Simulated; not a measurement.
# Li7Cl8, r2SCAN: a self-consistent calculation at fixed positions

Program: an electronic-structure code (development build), plane waves with its own PAW datasets. The cell is a crystal's, with a point defect. It was generated, and needn't be a real material.

## Input

Lengths are in Å, energies in eV and positions fractional. Keys for the starting density, mixing and convergence are left out.

```yaml
crystal:
  lattice:
    - [0.0, 5.18500028, 5.18500028]
    - [5.18500028, 0.0, 5.18500028]
    - [5.18500028, 5.18500028, 0.0]
  atoms:
    - { symbol: Li, position: [0.0, 0.0, 0.5] }
    - { symbol: Li, position: [0.0, 0.5, 0.0] }
    - { symbol: Li, position: [0.0, 0.5, 0.5] }
    - { symbol: Li, position: [0.5, 0.0, 0.0] }
    - { symbol: Li, position: [0.5, 0.0, 0.5] }
    - { symbol: Li, position: [0.5, 0.5, 0.0] }
    - { symbol: Li, position: [0.5, 0.5, 0.5] }
    - { symbol: Cl, position: [0.25, 0.25, 0.25] }
    - { symbol: Cl, position: [0.252128482, 0.252128482, 0.747871518], spin: 0.1667 }
    - { symbol: Cl, position: [0.252128482, 0.747871518, 0.252128482], spin: 0.1667 }
    - { symbol: Cl, position: [0.252128482, 0.747871518, 0.747871518], spin: 0.1667 }
    - { symbol: Cl, position: [0.747871518, 0.252128482, 0.252128482], spin: 0.1667 }
    - { symbol: Cl, position: [0.747871518, 0.252128482, 0.747871518], spin: 0.1667 }
    - { symbol: Cl, position: [0.747871518, 0.747871518, 0.252128482], spin: 0.1667 }
    - { symbol: Cl, position: [0.75, 0.75, 0.75] }
kpoints:
  mp_grid: { grid: [3, 3, 3], shift: [0.0, 0.0, 0.0] }
magnetization:
  spin_polarized: true
scf:
  occupations: { method: fermi_dirac, width: 0.0137 }
hamiltonian:
  pseudopotentials: { kind: paw }
  xc: r2scan
basis:
  ecutwfc: 500
```

## Result

- Free energy: -10131.8815 eV per cell, -675.4588 eV per atom (its zero depends on the PAW datasets)
- Energy extrapolated to zero smearing: -10131.8764 eV per cell
- Valence electrons: 77
- k-points at the start of the run: 4
- Spin: collinear
- Total spin moment of the cell: about 1.0 μB

Electrons near each atom are the smooth valence density's integral over a sphere (radii in Å: Li 1.40, Cl 1.28). The spheres may overlap, only waves up to 11 Å⁻¹ are summed, and the values aren't ionic charges. The spin moments are the program's own, from other spheres that don't overlap.

| Atom | Electrons | Spin moment, μB |
|---|---|---|
| Li 1 | 2.57 | 0.00 |
| Li 2 | 2.57 | 0.00 |
| Li 3 | 2.57 | 0.00 |
| Li 4 | 2.57 | 0.00 |
| Li 5 | 2.57 | 0.00 |
| Li 6 | 2.57 | 0.00 |
| Li 7 | 2.64 | 0.00 |
| Cl 8 | 6.26 | 0.03 |
| Cl 9 | 6.20 | 0.13 |
| Cl 10 | 6.20 | 0.13 |
| Cl 11 | 6.20 | 0.13 |
| Cl 12 | 6.20 | 0.13 |
| Cl 13 | 6.20 | 0.13 |
| Cl 14 | 6.20 | 0.13 |
| Cl 15 | 6.26 | 0.03 |

Long-wave Fourier components of the smooth valence density, as its integral over the cell times exp(-iG·r), in electrons:

| h k l | d, Å | Re | Im |
|---|---|---|---|
| 0 0 1 | 5.987 | -2.90 | 0.00 |
| 0 1 0 | 5.987 | -2.90 | 0.00 |
| 1 0 0 | 5.987 | -2.90 | 0.00 |
| 1 1 1 | 5.987 | -2.90 | 0.00 |
| 0 1 1 | 5.185 | -2.26 | 0.00 |
| 1 0 1 | 5.185 | -2.26 | 0.00 |
| 1 1 0 | 5.185 | -2.26 | 0.00 |
| 0 1 -1 | 3.666 | -1.91 | 0.00 |
| 1 0 -1 | 3.666 | -1.91 | 0.00 |
| 1 1 2 | 3.666 | -1.91 | 0.00 |
| 1 2 1 | 3.666 | -1.91 | 0.00 |
| 1 -1 0 | 3.666 | -1.91 | 0.00 |
| 2 1 1 | 3.666 | -1.91 | 0.00 |
| 0 1 2 | 3.127 | -1.72 | 0.00 |

This state isn't known to be the ground state.
